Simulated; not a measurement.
# Bi2Ge4Cu2S2, r2SCAN: a self-consistent calculation at fixed positions

Program: an electronic-structure code (development build), plane waves with its own PAW datasets. The cell is a known structure type with other elements put in, then strained and with its atoms displaced. It was generated, and needn't be a real material.

## Input

Lengths are in Å, energies in eV and positions fractional. Keys for the starting density, mixing and convergence are left out.

```yaml
crystal:
  lattice:
    - [3.752942, -0.024516, 0.199099]
    - [1.91596, -6.232341, 0.133392]
    - [-0.431256, 0.04551, -8.502583]
  atoms:
    - { symbol: Bi, position: [0.312887, 0.393685, 0.754737] }
    - { symbol: Bi, position: [0.720003, 0.601683, 0.24701] }
    - { symbol: Ge, position: [0.336797, 0.298572, 0.436555] }
    - { symbol: Ge, position: [0.649649, 0.697489, 0.934149] }
    - { symbol: Ge, position: [0.646331, 0.703285, 0.560854] }
    - { symbol: Ge, position: [0.347743, 0.294188, 0.057217] }
    - { symbol: Cu, position: [0.996654, 0.008588, 0.499081] }
    - { symbol: Cu, position: [0.999576, 0.99711, 0.998289] }
    - { symbol: S, position: [0.943353, 0.124593, 0.751429] }
    - { symbol: S, position: [0.056904, 0.874789, 0.244173] }
kpoints:
  mp_grid: { grid: [5, 3, 2], shift: [0.0, 0.0, 0.0] }
magnetization:
  spin_polarized: false
scf:
  occupations: { method: fermi_dirac }
  lower_state_search: "off"
hamiltonian:
  pseudopotentials: { kind: paw }
  xc: r2scan
basis:
  ecutwfc: 500
```

## Result

- Free energy: -57103.0761 eV per cell, -5710.3076 eV per atom (its zero depends on the PAW datasets)
- Energy extrapolated to zero smearing: -57102.9972 eV per cell
- Valence electrons: 136
- k-points at the start of the run: 16
- Spin: not polarised

Electrons near each atom are the smooth valence density's integral over a sphere (radii in Å: Bi 1.40, Ge 1.40, Cu 1.40, S 1.32). The spheres may overlap, only waves up to 11 Å⁻¹ are summed, and the values aren't ionic charges.

| Atom | Electrons |
|---|---|
| Bi 1 | 13.01 |
| Bi 2 | 12.98 |
| Ge 3 | 12.76 |
| Ge 4 | 12.79 |
| Ge 5 | 12.72 |
| Ge 6 | 12.79 |
| Cu 7 | 18.66 |
| Cu 8 | 18.75 |
| S 9 | 5.55 |
| S 10 | 5.53 |

Long-wave Fourier components of the smooth valence density, as its integral over the cell times exp(-iG·r), in electrons:

| h k l | d, Å | Re | Im |
|---|---|---|---|
| 0 0 1 | 8.467 | 0.94 | 0.55 |
| 0 1 0 | 6.220 | 7.44 | -1.06 |
| 0 1 -1 | 5.036 | -3.35 | 0.72 |
| 0 1 1 | 4.989 | 2.55 | 0.73 |
| 0 0 2 | 4.234 | 36.3 | 1.70 |
| 1 1 0 | 3.592 | 4.93 | -0.66 |
| 1 0 0 | 3.568 | 7.99 | 0.19 |
| 0 1 -2 | 3.516 | 31.1 | -0.45 |
| 0 1 2 | 3.484 | 32.8 | -1.51 |
| 1 1 -1 | 3.435 | 2.06 | -0.50 |
| 1 0 -1 | 3.407 | -2.37 | 2.15 |
| 1 1 1 | 3.191 | -0.95 | 3.05 |
| 1 0 1 | 3.181 | 1.19 | -2.29 |
| 0 2 0 | 3.110 | 1.45 | -1.58 |

This state isn't known to be the ground state.
